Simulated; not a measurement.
# Cs2Co2Cl6, PBE +U: a self-consistent calculation at fixed positions

Program: an electronic-structure code (development build), plane waves with its own PAW datasets. The cell is strained, with displaced atoms. It was generated, and needn't be a real material.

## Input

Lengths are in Å, energies in eV and positions fractional. Keys for the starting density, mixing and convergence are left out.

```yaml
crystal:
  lattice:
    - [7.369529, -0.046552, -0.161838]
    - [-3.72508, 6.56594, -0.092956]
    - [-0.135538, -0.168145, 5.936239]
  atoms:
    - { symbol: Cs, position: [0.350082, 0.68792, 0.753919] }
    - { symbol: Cs, position: [0.681789, 0.331304, 0.260478] }
    - { symbol: Co, position: [0.016069, 0.013903, 0.997278] }
    - { symbol: Co, position: [0.999771, 0.013362, 0.506967] }
    - { symbol: Cl, position: [0.135854, 0.830302, 0.307369] }
    - { symbol: Cl, position: [0.320187, 0.149761, 0.753735] }
    - { symbol: Cl, position: [0.169002, 0.31141, 0.262188] }
    - { symbol: Cl, position: [0.844032, 0.171981, 0.75337] }
    - { symbol: Cl, position: [0.70669, 0.869503, 0.256149] }
    - { symbol: Cl, position: [0.860735, 0.699165, 0.746335] }
kpoints:
  mp_grid: { grid: [3, 3, 3], shift: [0.0, 0.5, 0.5] }
magnetization:
  spin_polarized: true
scf:
  occupations: { method: cold, width: 0.2596 }
hamiltonian:
  pseudopotentials: { kind: paw }
  xc: pbe
  hubbard:
    projectors: all-electron-ortho-atomic
    sites:
      - { species: Co, l: d, u_eff: 1.41 }
      - { species: Cl, l: p, u_eff: 0.0 }
    v: [{ species: [Co, Cl], l: [d, p], v: 0.92, r_cut: 2.778 }]
basis:
  ecutwfc: 420
```

## Result

- Free energy: -28082.4450 eV per cell, -2808.2445 eV per atom (its zero depends on the PAW datasets)
- Energy extrapolated to zero smearing: -28082.4450 eV per cell
- Valence electrons: 94
- k-points at the start of the run: 14
- Spin: collinear
- Total spin moment of the cell: about 6.0 μB

Electrons near each atom are the smooth valence density's integral over a sphere (radii in Å: Cs 1.40, Co 1.39, Cl 1.28). The spheres may overlap, only waves up to 11 Å⁻¹ are summed, and the values aren't ionic charges. The spin moments are the program's own, from other spheres that don't overlap.

| Atom | Electrons | Spin moment, μB |
|---|---|---|
| Cs 1 | 6.67 | 0.00 |
| Cs 2 | 6.68 | 0.01 |
| Co 3 | 15.99 | 2.49 |
| Co 4 | 16.21 | 2.47 |
| Cl 5 | 6.22 | 0.12 |
| Cl 6 | 6.22 | 0.12 |
| Cl 7 | 6.23 | 0.11 |
| Cl 8 | 6.21 | 0.11 |
| Cl 9 | 6.24 | 0.11 |
| Cl 10 | 6.21 | 0.12 |

Long-wave Fourier components of the smooth valence density, as its integral over the cell times exp(-iG·r), in electrons:

| h k l | d, Å | Re | Im |
|---|---|---|---|
| 0 1 0 | 6.535 | 34.6 | -2.67 |
| 1 -1 0 | 6.455 | 31.7 | 0.47 |
| 1 0 0 | 6.376 | 34.3 | -0.68 |
| 0 0 1 | 5.925 | -2.91 | 1.35 |
| 0 1 -1 | 4.515 | 1.71 | -2.71 |
| 1 0 -1 | 4.491 | -3.63 | -0.10 |
| 1 -1 -1 | 4.392 | 0.84 | 0.54 |
| 1 -1 1 | 4.338 | 0.05 | 0.02 |
| 0 1 1 | 4.273 | -2.66 | 0.03 |
| 1 0 1 | 4.204 | 0.62 | -0.78 |
| 1 -2 0 | 3.773 | 26.7 | 3.37 |
| 1 1 0 | 3.726 | 27.1 | -2.19 |
| 2 -1 0 | 3.682 | 26.6 | -3.10 |
| 0 2 0 | 3.267 | 9.39 | -3.24 |

This state isn't known to be the ground state.
